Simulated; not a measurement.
# Bi2MnF6, a composed functional: a self-consistent calculation at fixed positions

Program: an electronic-structure code (development build), plane waves with its own PAW datasets. The cell is a known structure type with other elements put in, at an estimated volume. It was generated, and needn't be a real material.

## Input

Lengths are in Å, energies in eV and positions fractional. Keys for the starting density, mixing and convergence are left out.

```yaml
crystal:
  lattice:
    - [0.0, 3.964153, 3.964153]
    - [3.964153, 0.0, 3.964153]
    - [3.964153, 3.964153, 0.0]
  atoms:
    - { symbol: Bi, position: [0.25, 0.25, 0.25] }
    - { symbol: Bi, position: [0.75, 0.75, 0.75] }
    - { symbol: Mn, position: [0.0, 0.0, 0.0] }
    - { symbol: F, position: [0.795, 0.205, 0.205] }
    - { symbol: F, position: [0.205, 0.795, 0.205] }
    - { symbol: F, position: [0.205, 0.795, 0.795] }
    - { symbol: F, position: [0.795, 0.205, 0.795] }
    - { symbol: F, position: [0.205, 0.205, 0.795] }
    - { symbol: F, position: [0.795, 0.795, 0.205] }
kpoints:
  mp_grid: { grid: [4, 4, 4], shift: [0.0, 0.0, 0.0] }
magnetization:
  spin_polarized: false
scf:
  occupations: { method: fermi_dirac }
  lower_state_search: "off"
hamiltonian:
  pseudopotentials: { kind: paw }
  xc: { exchange: { pbe: 0.18, slater: 0.82 }, correlation: lyp }
basis:
  ecutwfc: 420
```

## Result

- Free energy: -32654.6544 eV per cell, -3628.2949 eV per atom (its zero depends on the PAW datasets)
- Energy extrapolated to zero smearing: -32654.5567 eV per cell
- Valence electrons: 87
- k-points at the start of the run: 8
- Spin: not polarised

Electrons near each atom are the smooth valence density's integral over a sphere (radii in Å: Bi 1.40, Mn 1.40, F 0.96). The spheres may overlap, only waves up to 11 Å⁻¹ are summed, and the values aren't ionic charges.

| Atom | Electrons |
|---|---|
| Bi 1 | 12.54 |
| Bi 2 | 12.54 |
| Mn 3 | 21.29 |
| F 4 | 6.82 |
| F 5 | 6.82 |
| F 6 | 6.82 |
| F 7 | 6.82 |
| F 8 | 6.82 |
| F 9 | 6.82 |

Long-wave Fourier components of the smooth valence density, as its integral over the cell times exp(-iG·r), in electrons:

| h k l | d, Å | Re | Im |
|---|---|---|---|
| 0 0 1 | 4.577 | 22.9 | 0.00 |
| 0 1 0 | 4.577 | 22.9 | 0.00 |
| 1 0 0 | 4.577 | 22.9 | 0.00 |
| 1 1 1 | 4.577 | 22.9 | 0.00 |
| 0 1 1 | 3.964 | 5.89 | 0.00 |
| 1 0 1 | 3.964 | 5.89 | 0.00 |
| 1 1 0 | 3.964 | 5.89 | 0.00 |
| 1 2 1 | 2.803 | 17.2 | 0.00 |
| 2 1 1 | 2.803 | 17.2 | 0.00 |
| 0 1 -1 | 2.803 | 17.2 | 0.00 |
| 1 0 -1 | 2.803 | 17.2 | 0.00 |
| 1 1 2 | 2.803 | 17.2 | 0.00 |
| 1 -1 0 | 2.803 | 17.2 | 0.00 |
| 1 2 2 | 2.390 | 7.02 | 0.00 |

This state isn't known to be the ground state.
